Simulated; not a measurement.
# B4As4, r2SCAN: a self-consistent calculation at fixed positions

Program: an electronic-structure code (development build), plane waves with its own PAW datasets. The cell is strained, with displaced atoms. It was generated, and needn't be a real material.

## Input

Lengths are in Å, energies in eV and positions fractional. Keys for the starting density, mixing and convergence are left out.

```yaml
crystal:
  lattice:
    - [-2.19413, 2.220478, 4.557762]
    - [2.400356, -2.432757, 4.767015]
    - [2.329338, 2.358712, -0.001513]
  atoms:
    - { symbol: B, position: [0.004452, 0.002364, 0.004357] }
    - { symbol: B, position: [0.998313, 0.492019, 0.516088] }
    - { symbol: B, position: [0.498376, 0.001702, 0.491773] }
    - { symbol: B, position: [0.502368, 0.49407, 0.999628] }
    - { symbol: As, position: [0.125695, 0.125016, 0.496715] }
    - { symbol: As, position: [0.128441, 0.607903, 0.000694] }
    - { symbol: As, position: [0.621782, 0.123911, 0.992443] }
    - { symbol: As, position: [0.635893, 0.628178, 0.493165] }
kpoints:
  mp_grid: { grid: [4, 3, 5], shift: [0.0, 0.5, 0.5] }
magnetization:
  spin_polarized: false
scf:
  occupations: { method: fermi_dirac }
  lower_state_search: "off"
hamiltonian:
  pseudopotentials: { kind: paw }
  xc: r2scan
basis:
  ecutwfc: 500
```

## Result

- Free energy: -20084.4828 eV per cell, -2510.5603 eV per atom (its zero depends on the PAW datasets)
- Energy extrapolated to zero smearing: -20084.4826 eV per cell
- Valence electrons: 72
- k-points at the start of the run: 31
- Spin: not polarised

Electrons near each atom are the smooth valence density's integral over a sphere (radii in Å: B 1.15, As 1.40). The spheres may overlap, only waves up to 11 Å⁻¹ are summed, and the values aren't ionic charges.

| Atom | Electrons |
|---|---|
| B 1 | 3.17 |
| B 2 | 3.39 |
| B 3 | 3.29 |
| B 4 | 3.20 |
| As 5 | 14.87 |
| As 6 | 14.77 |
| As 7 | 14.81 |
| As 8 | 14.80 |

Long-wave Fourier components of the smooth valence density, as its integral over the cell times exp(-iG·r), in electrons:

| h k l | d, Å | Re | Im |
|---|---|---|---|
| 0 1 0 | 5.513 | -0.69 | -1.06 |
| 1 0 0 | 5.192 | 0.22 | 0.15 |
| 1 1 0 | 4.655 | -2.53 | -0.17 |
| 0 0 1 | 3.315 | -0.02 | -0.18 |
| 1 -1 0 | 3.264 | 0.05 | 0.59 |
| 1 2 0 | 2.875 | 1.88 | -1.70 |
| 0 1 -1 | 2.854 | -1.31 | -1.10 |
| 0 1 1 | 2.827 | -0.28 | -0.56 |
| 1 0 1 | 2.807 | -0.93 | -0.78 |
| 1 0 -1 | 2.782 | -0.56 | -0.64 |
| 0 2 0 | 2.756 | 6.97 | -37.7 |
| 2 1 0 | 2.736 | 0.76 | -1.13 |
| 1 1 -1 | 2.701 | 5.78 | 37.5 |
| 1 1 1 | 2.700 | 3.82 | 37.4 |

This state isn't known to be the ground state.
